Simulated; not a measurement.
# S6Mg2Os, a composed functional: a self-consistent calculation at fixed positions

Program: an electronic-structure code (development build), plane waves with its own PAW datasets. The cell is disordered. It was generated, and needn't be a real material.

## Input

Lengths are in Å, energies in eV and positions fractional. Keys for the starting density, mixing and convergence are left out.

```yaml
crystal:
  lattice:
    - [4.238753, 0.946323, -0.007494]
    - [-0.335297, 4.584654, -0.454449]
    - [-0.940013, -0.207104, 5.065321]
  atoms:
    - { symbol: S, position: [0.693193, 0.913535, 0.607213] }
    - { symbol: S, position: [0.520178, 0.358427, 0.653608] }
    - { symbol: S, position: [0.316432, 0.835033, 0.776149] }
    - { symbol: S, position: [0.351792, 0.492512, 0.004377] }
    - { symbol: S, position: [0.00312, 0.214125, 0.782249] }
    - { symbol: S, position: [0.324315, 0.670256, 0.38752] }
    - { symbol: Mg, position: [0.822482, 0.664733, 0.973642] }
    - { symbol: Mg, position: [0.87603, 0.460857, 0.409183] }
    - { symbol: Os, position: [0.464246, 0.060715, 0.199621] }
kpoints:
  mp_grid: { grid: [4, 4, 4], shift: [0.0, 0.5, 0.0] }
magnetization:
  spin_polarized: false
scf:
  occupations: { method: fermi_dirac, width: 0.0131 }
  lower_state_search: "off"
hamiltonian:
  pseudopotentials: { kind: paw }
  xc: { exchange: r2scan, correlation: pbe }
basis:
  ecutwfc: 500
```

## Result

- Free energy: -20663.6732 eV per cell, -2295.9637 eV per atom (its zero depends on the PAW datasets)
- Energy extrapolated to zero smearing: -20663.6720 eV per cell
- Valence electrons: 72
- k-points at the start of the run: 32
- Spin: not polarised

Electrons near each atom are the smooth valence density's integral over a sphere (radii in Å: S 1.32, Mg 1.40, Os 1.40). The spheres may overlap, only waves up to 11 Å⁻¹ are summed, and the values aren't ionic charges.

| Atom | Electrons |
|---|---|
| S 1 | 6.69 |
| S 2 | 6.73 |
| S 3 | 6.86 |
| S 4 | 6.76 |
| S 5 | 6.48 |
| S 6 | 6.67 |
| Mg 7 | 10.21 |
| Mg 8 | 9.90 |
| Os 9 | 15.50 |

Long-wave Fourier components of the smooth valence density, as its integral over the cell times exp(-iG·r), in electrons:

| h k l | d, Å | Re | Im |
|---|---|---|---|
| 0 0 1 | 5.039 | 2.00 | -3.47 |
| 0 1 0 | 4.548 | -2.98 | 2.41 |
| 1 0 0 | 4.232 | -9.27 | 4.34 |
| 1 0 -1 | 3.559 | -0.46 | -9.04 |
| 0 1 -1 | 3.555 | 5.43 | 7.04 |
| 1 1 0 | 3.312 | -14.2 | -4.20 |
| 0 1 1 | 3.222 | 0.19 | 1.99 |
| 1 1 -1 | 3.077 | -7.06 | -6.22 |
| 1 0 1 | 2.995 | -3.49 | 4.63 |
| 1 -1 0 | 2.921 | -9.42 | -8.02 |
| 1 -1 -1 | 2.591 | 12.7 | -13.7 |
| 1 1 1 | 2.537 | -5.72 | 11.9 |
| 0 0 2 | 2.519 | 1.38 | 3.13 |
| 1 -1 1 | 2.467 | 1.97 | 5.87 |

This state isn't known to be the ground state.
